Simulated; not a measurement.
# Tb2Co2AlC, a composed functional: a self-consistent calculation at fixed positions

Program: an electronic-structure code (development build), plane waves with its own PAW datasets. The cell is a known structure type with other elements put in, then strained and with its atoms displaced. It was generated, and needn't be a real material.

## Input

Lengths are in Å, energies in eV and positions fractional. Keys for the starting density, mixing and convergence are left out.

```yaml
crystal:
  lattice:
    - [-1.978211, 2.994973, 4.319822]
    - [4.064927, 0.014808, 0.039977]
    - [1.999856, 2.987006, -4.3045]
  atoms:
    - { symbol: Tb, position: [0.173157, 0.68173, 0.818035] }
    - { symbol: Tb, position: [0.801895, 0.32493, 0.194021] }
    - { symbol: Co, position: [0.300541, 0.02049, 0.293128] }
    - { symbol: Co, position: [0.7148, 0.005879, 0.69017] }
    - { symbol: Al, position: [0.516708, 0.505377, 0.520473] }
    - { symbol: C, position: [0.984354, 0.992637, 0.005674] }
kpoints:
  mp_grid: { grid: [4, 5, 4], shift: [0.5, 0.0, 0.0] }
magnetization:
  spin_polarized: false
scf:
  occupations: { method: fermi_dirac }
  lower_state_search: "off"
hamiltonian:
  pseudopotentials: { kind: paw }
  xc:
    exchange: { pbe: { weight: 1.0, kappa: 1.033, mu: 0.2788 } }
    correlation: pbe
basis:
  ecutwfc: 420
```

## Result

- Free energy: -31138.7679 eV per cell, -5189.7946 eV per atom (its zero depends on the PAW datasets)
- Energy extrapolated to zero smearing: -31138.1226 eV per cell
- Valence electrons: 79
- k-points at the start of the run: 40
- Spin: not polarised

Electrons near each atom are the smooth valence density's integral over a sphere (radii in Å: Tb 1.40, Co 1.39, Al 1.40, C 1.06). The spheres may overlap, only waves up to 11 Å⁻¹ are summed, and the values aren't ionic charges.

| Atom | Electrons |
|---|---|
| Tb 1 | 16.90 |
| Tb 2 | 16.92 |
| Co 3 | 17.18 |
| Co 4 | 17.39 |
| Al 5 | 2.41 |
| C 6 | 3.98 |

Long-wave Fourier components of the smooth valence density, as its integral over the cell times exp(-iG·r), in electrons:

| h k l | d, Å | Re | Im |
|---|---|---|---|
| 1 0 0 | 4.934 | 5.64 | 1.86 |
| 0 0 1 | 4.911 | 3.68 | -0.85 |
| 1 0 -1 | 4.332 | 13.5 | -4.88 |
| 0 1 0 | 3.708 | 17.8 | -1.90 |
| 1 -1 -1 | 3.652 | 20.4 | -1.56 |
| 0 1 1 | 3.373 | -31.5 | 1.68 |
| 1 -1 0 | 3.350 | -27.6 | -2.63 |
| 1 0 1 | 2.991 | 5.23 | 0.87 |
| 1 1 0 | 2.687 | 9.04 | 2.02 |
| 0 1 -1 | 2.668 | 10.1 | 1.30 |
| 1 -1 -2 | 2.637 | 8.00 | 3.67 |
| 2 -1 -1 | 2.633 | 13.3 | 3.89 |
| 2 0 -1 | 2.606 | -22.2 | -2.51 |
| 1 0 -2 | 2.595 | -25.6 | -1.30 |

This state isn't known to be the ground state.
